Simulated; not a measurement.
# BaGa2Li2Si2, r2SCAN: a self-consistent calculation at fixed positions

Program: an electronic-structure code (development build), plane waves with its own PAW datasets. The cell is a known structure type with other elements put in, at an estimated volume. It was generated, and needn't be a real material.

## Input

Lengths are in Å, energies in eV and positions fractional. Keys for the starting density, mixing and convergence are left out.

```yaml
crystal:
  lattice:
    - [2.335916, 4.04592, 0.0]
    - [-2.335916, 4.04592, 0.0]
    - [-2.335916, 1.348637, 8.861989]
  atoms:
    - { symbol: Ba, position: [0.0, 0.0, 0.0] }
    - { symbol: Ga, position: [0.86439, 0.27122, 0.59317] }
    - { symbol: Ga, position: [0.13561, 0.72878, 0.40683] }
    - { symbol: Li, position: [0.42941, 0.14118, 0.28823] }
    - { symbol: Li, position: [0.57059, 0.85882, 0.71177] }
    - { symbol: Si, position: [0.7579, 0.4842, 0.2737] }
    - { symbol: Si, position: [0.2421, 0.5158, 0.7263] }
kpoints:
  mp_grid: { grid: [5, 5, 2], shift: [0.0, 0.5, 0.5] }
magnetization:
  spin_polarized: false
scf:
  occupations: { method: fermi_dirac, width: 0.0774 }
  lower_state_search: "off"
hamiltonian:
  pseudopotentials: { kind: paw }
  xc: r2scan
basis:
  ecutwfc: 500
```

## Result

- Free energy: -15234.5430 eV per cell, -2176.3633 eV per atom (its zero depends on the PAW datasets)
- Energy extrapolated to zero smearing: -15234.5249 eV per cell
- Valence electrons: 50
- k-points at the start of the run: 15
- Spin: not polarised

Electrons near each atom are the smooth valence density's integral over a sphere (radii in Å: Ba 1.40, Ga 1.40, Li 1.40, Si 1.40). The spheres may overlap, only waves up to 11 Å⁻¹ are summed, and the values aren't ionic charges.

| Atom | Electrons |
|---|---|
| Ba 1 | 7.36 |
| Ga 2 | 11.79 |
| Ga 3 | 11.79 |
| Li 4 | 2.70 |
| Li 5 | 2.70 |
| Si 6 | 3.00 |
| Si 7 | 3.00 |

Long-wave Fourier components of the smooth valence density, as its integral over the cell times exp(-iG·r), in electrons:

| h k l | d, Å | Re | Im |
|---|---|---|---|
| 0 0 1 | 8.862 | -14.4 | 0.00 |
| 0 0 2 | 4.431 | 5.52 | 0.00 |
| 0 1 1 | 4.000 | 15.2 | 0.00 |
| 1 0 0 | 4.000 | 15.2 | 0.00 |
| 1 1 0 | 4.000 | 15.2 | 0.00 |
| 0 1 0 | 3.871 | 1.10 | 0.00 |
| 1 0 -1 | 3.871 | 1.09 | 0.00 |
| 1 1 1 | 3.871 | 1.09 | 0.00 |
| 0 1 2 | 3.456 | -12.3 | 0.00 |
| 1 0 1 | 3.456 | -12.4 | 0.00 |
| 1 1 -1 | 3.456 | -12.4 | 0.00 |
| 0 1 -1 | 3.220 | -1.50 | 0.00 |
| 1 0 -2 | 3.220 | -1.51 | 0.00 |
| 1 1 2 | 3.220 | -1.51 | 0.00 |

This state isn't known to be the ground state.
